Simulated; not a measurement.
# CrF3Na, PBE: a self-consistent calculation at fixed positions

Program: an electronic-structure code (development build), plane waves with its own PAW datasets. The cell is a known structure type with other elements put in, at an estimated volume. It was generated, and needn't be a real material.

## Input

Lengths are in Å, energies in eV and positions fractional. Keys for the starting density, mixing and convergence are left out.

```yaml
crystal:
  lattice:
    - [4.32845962, 0.0, 0.0]
    - [0.0, 4.32845962, 0.0]
    - [0.0, 0.0, 4.32845962]
  atoms:
    - { symbol: Cr, position: [0.0, 0.0, 0.0], spin: 4.0 }
    - { symbol: F, position: [0.5, 0.0, 0.0] }
    - { symbol: F, position: [0.0, 0.5, 0.0] }
    - { symbol: F, position: [0.0, 0.0, 0.5] }
    - { symbol: Na, position: [0.5, 0.5, 0.5] }
kpoints:
  mp_grid: { grid: [4, 4, 4], shift: [0.5, 0.5, 0.5] }
magnetization:
  spin_polarized: true
scf:
  occupations: { method: fermi_dirac, width: 0.033 }
hamiltonian:
  pseudopotentials: { kind: paw }
  xc: pbe
basis:
  ecutwfc: 420
```

## Result

- Free energy: -7292.4187 eV per cell, -1458.4837 eV per atom (its zero depends on the PAW datasets)
- Energy extrapolated to zero smearing: -7292.4181 eV per cell
- Valence electrons: 44
- k-points at the start of the run: 4
- Spin: collinear
- Total spin moment of the cell: about 4.0 μB

Electrons near each atom are the smooth valence density's integral over a sphere (radii in Å: Cr 1.40, F 0.96, Na 1.40). The spheres may overlap, only waves up to 11 Å⁻¹ are summed, and the values aren't ionic charges. The spin moments are the program's own, from other spheres that don't overlap.

| Atom | Electrons | Spin moment, μB |
|---|---|---|
| Cr 1 | 13.00 | 3.31 |
| F 2 | 6.68 | 0.02 |
| F 3 | 6.68 | 0.02 |
| F 4 | 6.68 | 0.02 |
| Na 5 | 8.04 | 0.00 |

Long-wave Fourier components of the smooth valence density, as its integral over the cell times exp(-iG·r), in electrons:

| h k l | d, Å | Re | Im |
|---|---|---|---|
| 0 0 1 | 4.329 | 10.1 | 0.00 |
| 0 1 0 | 4.329 | 10.1 | 0.00 |
| 1 0 0 | 4.329 | 10.1 | 0.00 |
| 0 1 1 | 3.061 | 10.6 | 0.00 |
| 0 1 -1 | 3.061 | 10.6 | 0.00 |
| 1 0 1 | 3.061 | 10.6 | 0.00 |
| 1 0 -1 | 3.061 | 10.6 | 0.00 |
| 1 1 0 | 3.061 | 10.6 | 0.00 |
| 1 -1 0 | 3.061 | 10.6 | 0.00 |
| 1 1 1 | 2.499 | -12.5 | 0.00 |
| 1 1 -1 | 2.499 | -12.5 | 0.00 |
| 1 -1 1 | 2.499 | -12.5 | 0.00 |
| 1 -1 -1 | 2.499 | -12.5 | 0.00 |
| 0 0 2 | 2.164 | 25.9 | 0.00 |

This state isn't known to be the ground state.
